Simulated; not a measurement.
# Bi2Fe2O6, PBEsol: a self-consistent calculation at fixed positions

Program: an electronic-structure code (development build), plane waves with its own PAW datasets. The cell is a slab in vacuum. It was generated, and needn't be a real material.

## Input

Lengths are in Å, energies in eV and positions fractional. Keys for the starting density, mixing and convergence are left out.

```yaml
crystal:
  lattice:
    - [5.610112, 0.0, 0.0]
    - [2.828747, 4.756529, 0.0]
    - [0.0, 0.0, 20.6930142]
  atoms:
    - { symbol: Bi, position: [0.732035, 0.75603, 0.55628601] }
    - { symbol: Bi, position: [0.413371, 0.432604, 0.44239384] }
    - { symbol: Fe, position: [0.079265, 0.08364, 0.47735371] }
    - { symbol: Fe, position: [0.404178, 0.422142, 0.58923336] }
    - { symbol: O, position: [0.196765, 0.324057, 0.52364604] }
    - { symbol: O, position: [0.717492, 0.221852, 0.520676] }
    - { symbol: O, position: [0.31458, 0.734414, 0.52126653] }
    - { symbol: O, position: [0.389936, 0.996103, 0.41076664] }
    - { symbol: O, position: [0.984924, 0.872124, 0.41493823] }
    - { symbol: O, position: [0.874028, 0.404053, 0.41091195] }
kpoints:
  mp_grid: { grid: [4, 4, 1], shift: [0.0, 0.0, 0.0] }
magnetization:
  spin_polarized: false
scf:
  occupations: { method: fermi_dirac }
  lower_state_search: "off"
hamiltonian:
  pseudopotentials: { kind: paw }
  xc: pbesol
efield:
  axis: 3
  dipole_correction: true
basis:
  ecutwfc: 420
```

## Result

- Free energy: -36731.3340 eV per cell, -3673.1334 eV per atom (its zero depends on the PAW datasets)
- Energy extrapolated to zero smearing: -36731.0047 eV per cell
- Valence electrons: 98
- k-points at the start of the run: 10
- Spin: not polarised

Electrons near each atom are the smooth valence density's integral over a sphere (radii in Å: Bi 1.40, Fe 1.40, O 0.95). The spheres may overlap, only waves up to 11 Å⁻¹ are summed, and the values aren't ionic charges.

| Atom | Electrons |
|---|---|
| Bi 1 | 12.50 |
| Bi 2 | 12.63 |
| Fe 3 | 16.17 |
| Fe 4 | 15.38 |
| O 5 | 5.55 |
| O 6 | 5.58 |
| O 7 | 5.61 |
| O 8 | 5.30 |
| O 9 | 5.35 |
| O 10 | 5.30 |

Long-wave Fourier components of the smooth valence density, as its integral over the cell times exp(-iG·r), in electrons:

| h k l | d, Å | Re | Im |
|---|---|---|---|
| 0 0 1 | 20.693 | -89.6 | -0.98 |
| 0 0 2 | 10.347 | 67.4 | 1.64 |
| 0 0 3 | 6.898 | -38.2 | -1.69 |
| 0 0 4 | 5.173 | 10.5 | 1.02 |
| 1 1 0 | 4.843 | 11.6 | 5.20 |
| 1 0 0 | 4.822 | -6.42 | -12.7 |
| 0 1 0 | 4.756 | -7.12 | -10.4 |
| 1 1 1 | 4.715 | -18.4 | -5.80 |
| 1 1 -1 | 4.715 | -3.85 | -1.49 |
| 1 0 1 | 4.696 | 3.36 | 4.33 |
| 1 0 -1 | 4.696 | 6.16 | 19.3 |
| 0 1 1 | 4.636 | 3.58 | 2.73 |
| 0 1 -1 | 4.636 | 7.19 | 16.9 |
| 1 1 2 | 4.386 | 21.8 | 4.08 |

This state isn't known to be the ground state.
